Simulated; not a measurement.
# Ge2Cl5Rb2, a composed functional: a self-consistent calculation at fixed positions

Program: an electronic-structure code (development build), plane waves with its own PAW datasets. The cell is a crystal's, with a point defect. It was generated, and needn't be a real material.

## Input

Lengths are in Å, energies in eV and positions fractional. Keys for the starting density, mixing and convergence are left out.

```yaml
crystal:
  lattice:
    - [7.723372, -0.037966, 0.069569]
    - [-0.03299, 6.66486, -0.056764]
    - [-1.52922, -0.037761, 5.655837]
  atoms:
    - { symbol: Ge, position: [0.115935, 0.256522, 0.062904] }
    - { symbol: Ge, position: [0.870837, 0.743019, 0.921588] }
    - { symbol: Cl, position: [0.878027, 0.754482, 0.322928] }
    - { symbol: Cl, position: [0.332834, 0.018996, 0.190932] }
    - { symbol: Cl, position: [0.673089, 0.500541, 0.806665] }
    - { symbol: Cl, position: [0.679324, 0.002592, 0.813247] }
    - { symbol: Cl, position: [0.320762, 0.490382, 0.192903] }
    - { symbol: Rb, position: [0.703689, 0.247492, 0.313951] }
    - { symbol: Rb, position: [0.287605, 0.750508, 0.666162] }
kpoints:
  mp_grid: { grid: [3, 3, 3], shift: [0.0, 0.0, 0.5] }
magnetization:
  spin_polarized: false
scf:
  occupations: { method: fermi_dirac }
  lower_state_search: "off"
hamiltonian:
  pseudopotentials: { kind: paw }
  xc: { exchange: { b88: 0.88, rpw86: 0.12 }, correlation: vwn5 }
basis:
  ecutwfc: 420
```

## Result

- Free energy: -20864.6867 eV per cell, -2318.2985 eV per atom (its zero depends on the PAW datasets)
- Energy extrapolated to zero smearing: -20864.6319 eV per cell
- Valence electrons: 81
- k-points at the start of the run: 14
- Spin: not polarised

Electrons near each atom are the smooth valence density's integral over a sphere (radii in Å: Ge 1.40, Cl 1.28, Rb 1.40). The spheres may overlap, only waves up to 11 Å⁻¹ are summed, and the values aren't ionic charges.

| Atom | Electrons |
|---|---|
| Ge 1 | 12.85 |
| Ge 2 | 12.94 |
| Cl 3 | 6.27 |
| Cl 4 | 6.28 |
| Cl 5 | 6.32 |
| Cl 6 | 6.29 |
| Cl 7 | 6.32 |
| Rb 8 | 7.47 |
| Rb 9 | 7.46 |

Long-wave Fourier components of the smooth valence density, as its integral over the cell times exp(-iG·r), in electrons:

| h k l | d, Å | Re | Im |
|---|---|---|---|
| 1 0 0 | 7.473 | 7.61 | 5.09 |
| 0 1 0 | 6.664 | -0.74 | 4.87 |
| 0 0 1 | 5.669 | 21.8 | -4.70 |
| 1 0 -1 | 5.191 | 22.5 | 1.94 |
| 1 -1 0 | 5.008 | 7.72 | -3.59 |
| 1 1 0 | 4.940 | -9.36 | 4.46 |
| 0 1 -1 | 4.353 | 15.8 | -3.54 |
| 0 1 1 | 4.283 | -17.1 | -4.08 |
| 1 1 -1 | 4.106 | -18.3 | -5.20 |
| 1 -1 -1 | 4.085 | 15.4 | 4.68 |
| 1 0 1 | 4.051 | 0.89 | -2.70 |
| 2 0 0 | 3.737 | -18.7 | 4.19 |
| 2 0 -1 | 3.560 | -2.62 | -1.35 |
| 1 -1 1 | 3.491 | 16.8 | 0.33 |

This state isn't known to be the ground state.
